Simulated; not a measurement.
# Ba3In2Br2O5, PBE: a self-consistent calculation at fixed positions

Program: an electronic-structure code (development build), plane waves with its own PAW datasets. The cell is strained, with displaced atoms. It was generated, and needn't be a real material.

## Input

Lengths are in Å, energies in eV and positions fractional. Keys for the starting density, mixing and convergence are left out.

```yaml
crystal:
  lattice:
    - [-0.008057, 4.245995, -0.085999]
    - [4.071435, -0.008057, 0.022633]
    - [1.962919, 2.380277, -12.430122]
  atoms:
    - { symbol: Ba, position: [0.537256, 0.513082, 0.995849] }
    - { symbol: Ba, position: [0.35023, 0.370151, 0.322208] }
    - { symbol: Ba, position: [0.64528, 0.6476, 0.689381] }
    - { symbol: In, position: [0.02099, 0.084083, 0.85089] }
    - { symbol: In, position: [0.92426, 0.840377, 0.169921] }
    - { symbol: Br, position: [0.154106, 0.220674, 0.592032] }
    - { symbol: Br, position: [0.80209, 0.763202, 0.417903] }
    - { symbol: O, position: [0.640205, 0.086159, 0.818171] }
    - { symbol: O, position: [0.065704, 0.521188, 0.827183] }
    - { symbol: O, position: [0.442024, 0.907409, 0.173897] }
    - { symbol: O, position: [0.909436, 0.42318, 0.17158] }
    - { symbol: O, position: [0.953595, 0.983683, 0.013326] }
kpoints:
  mp_grid: { grid: [4, 5, 2], shift: [0.0, 0.5, 0.5] }
magnetization:
  spin_polarized: false
scf:
  occupations: { method: fermi_dirac }
  lower_state_search: "off"
hamiltonian:
  pseudopotentials: { kind: paw }
  xc: pbe
basis:
  ecutwfc: 420
```

## Result

- Free energy: -37453.9619 eV per cell, -3121.1635 eV per atom (its zero depends on the PAW datasets)
- Energy extrapolated to zero smearing: -37453.9619 eV per cell
- Valence electrons: 100
- k-points at the start of the run: 20
- Spin: not polarised

Electrons near each atom are the smooth valence density's integral over a sphere (radii in Å: Ba 1.40, In 1.40, Br 1.40, O 0.95). The spheres may overlap, only waves up to 11 Å⁻¹ are summed, and the values aren't ionic charges.

| Atom | Electrons |
|---|---|
| Ba 1 | 7.40 |
| Ba 2 | 7.46 |
| Ba 3 | 7.47 |
| In 4 | 12.85 |
| In 5 | 12.60 |
| Br 6 | 6.21 |
| Br 7 | 6.21 |
| O 8 | 5.84 |
| O 9 | 5.83 |
| O 10 | 5.67 |
| O 11 | 5.86 |
| O 12 | 5.76 |

Long-wave Fourier components of the smooth valence density, as its integral over the cell times exp(-iG·r), in electrons:

| h k l | d, Å | Re | Im |
|---|---|---|---|
| 0 0 1 | 12.390 | 20.5 | -0.36 |
| 0 0 2 | 6.195 | -14.4 | 0.57 |
| 1 0 1 | 4.211 | 9.17 | 6.89 |
| 1 0 0 | 4.154 | 15.8 | 9.24 |
| 0 0 3 | 4.130 | -17.7 | 0.69 |
| 0 1 0 | 4.024 | 6.26 | 2.97 |
| 0 1 1 | 4.010 | 18.0 | 3.01 |
| 1 0 2 | 3.839 | 2.41 | 0.30 |
| 1 0 -1 | 3.713 | 8.93 | 3.04 |
| 0 1 -1 | 3.668 | -1.65 | -0.44 |
| 0 1 2 | 3.636 | 10.6 | -0.29 |
| 1 0 3 | 3.291 | -10.2 | -0.64 |
| 0 1 -2 | 3.163 | -9.40 | -1.40 |
| 1 0 -2 | 3.159 | -4.33 | -2.22 |

This state isn't known to be the ground state.
